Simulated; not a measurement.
# Pb2Ni3S2, r2SCAN +U: a self-consistent calculation at fixed positions

Program: an electronic-structure code (development build), plane waves with its own PAW datasets. The cell is strained, with displaced atoms. It was generated, and needn't be a real material.

## Input

Lengths are in Å, energies in eV and positions fractional. Keys for the starting density, mixing and convergence are left out.

```yaml
crystal:
  lattice:
    - [2.815888, -1.63951, -4.590454]
    - [-0.009855, 3.256427, -4.588497]
    - [2.842064, 1.643243, 4.605163]
  atoms:
    - { symbol: Pb, position: [0.016191, 0.019602, 0.020778] }
    - { symbol: Pb, position: [0.491354, 0.480868, 0.433298] }
    - { symbol: Ni, position: [0.537381, 0.977233, 0.524805] }
    - { symbol: Ni, position: [0.008993, 0.51756, 0.553472] }
    - { symbol: Ni, position: [0.953295, 0.085647, 0.533182] }
    - { symbol: S, position: [0.308134, 0.21879, 0.83551] }
    - { symbol: S, position: [0.660362, 0.734445, 0.132882] }
kpoints:
  mp_grid: { grid: [4, 4, 4], shift: [0.5, 0.5, 0.5] }
magnetization:
  spin_polarized: true
scf:
  occupations: { method: fermi_dirac, width: 0.1263 }
hamiltonian:
  pseudopotentials: { kind: paw }
  xc: r2scan
  hubbard:
    projectors: all-electron-ortho-atomic
    sites: [{ species: Ni, l: d, u_eff: 3.92 }]
total_charge: 1
basis:
  ecutwfc: 500
```

## Result

- Free energy: -43197.5371 eV per cell, -6171.0767 eV per atom (its zero depends on the PAW datasets)
- Energy extrapolated to zero smearing: -43197.4804 eV per cell
- Valence electrons: 93
- k-points at the start of the run: 32
- Spin: collinear
- Total spin moment of the cell: about 1.8 μB

Electrons near each atom are the smooth valence density's integral over a sphere (radii in Å: Pb 1.40, Ni 1.38, S 1.32). The spheres may overlap, only waves up to 11 Å⁻¹ are summed, and the values aren't ionic charges. The spin moments are the program's own, from other spheres that don't overlap.

| Atom | Electrons | Spin moment, μB |
|---|---|---|
| Pb 1 | 11.86 | -0.01 |
| Pb 2 | 11.98 | -0.02 |
| Ni 3 | 17.84 | 0.67 |
| Ni 4 | 17.42 | 0.89 |
| Ni 5 | 17.78 | 0.75 |
| S 6 | 5.56 | -0.09 |
| S 7 | 5.23 | -0.12 |

Long-wave Fourier components of the smooth valence density, as its integral over the cell times exp(-iG·r), in electrons:

| h k l | d, Å | Re | Im |
|---|---|---|---|
| 0 0 1 | 4.628 | -40.2 | 5.91 |
| 1 0 0 | 4.610 | 11.7 | 5.43 |
| 0 1 0 | 4.610 | 13.9 | -6.54 |
| 1 1 -1 | 4.595 | 13.9 | 5.50 |
| 1 0 -1 | 3.999 | -1.86 | -15.8 |
| 0 1 -1 | 3.997 | -1.44 | 0.88 |
| 1 1 0 | 3.983 | -3.54 | -1.95 |
| 0 1 1 | 2.830 | 5.52 | 6.33 |
| 1 0 1 | 2.829 | 1.91 | 0.86 |
| 1 1 -2 | 2.828 | 4.10 | -11.0 |
| 1 -1 0 | 2.826 | 1.39 | 13.5 |
| 2 1 -1 | 2.815 | 5.27 | -1.16 |
| 1 2 -1 | 2.813 | 6.67 | 8.07 |
| 1 0 -2 | 2.416 | 6.07 | 19.2 |

This state isn't known to be the ground state.
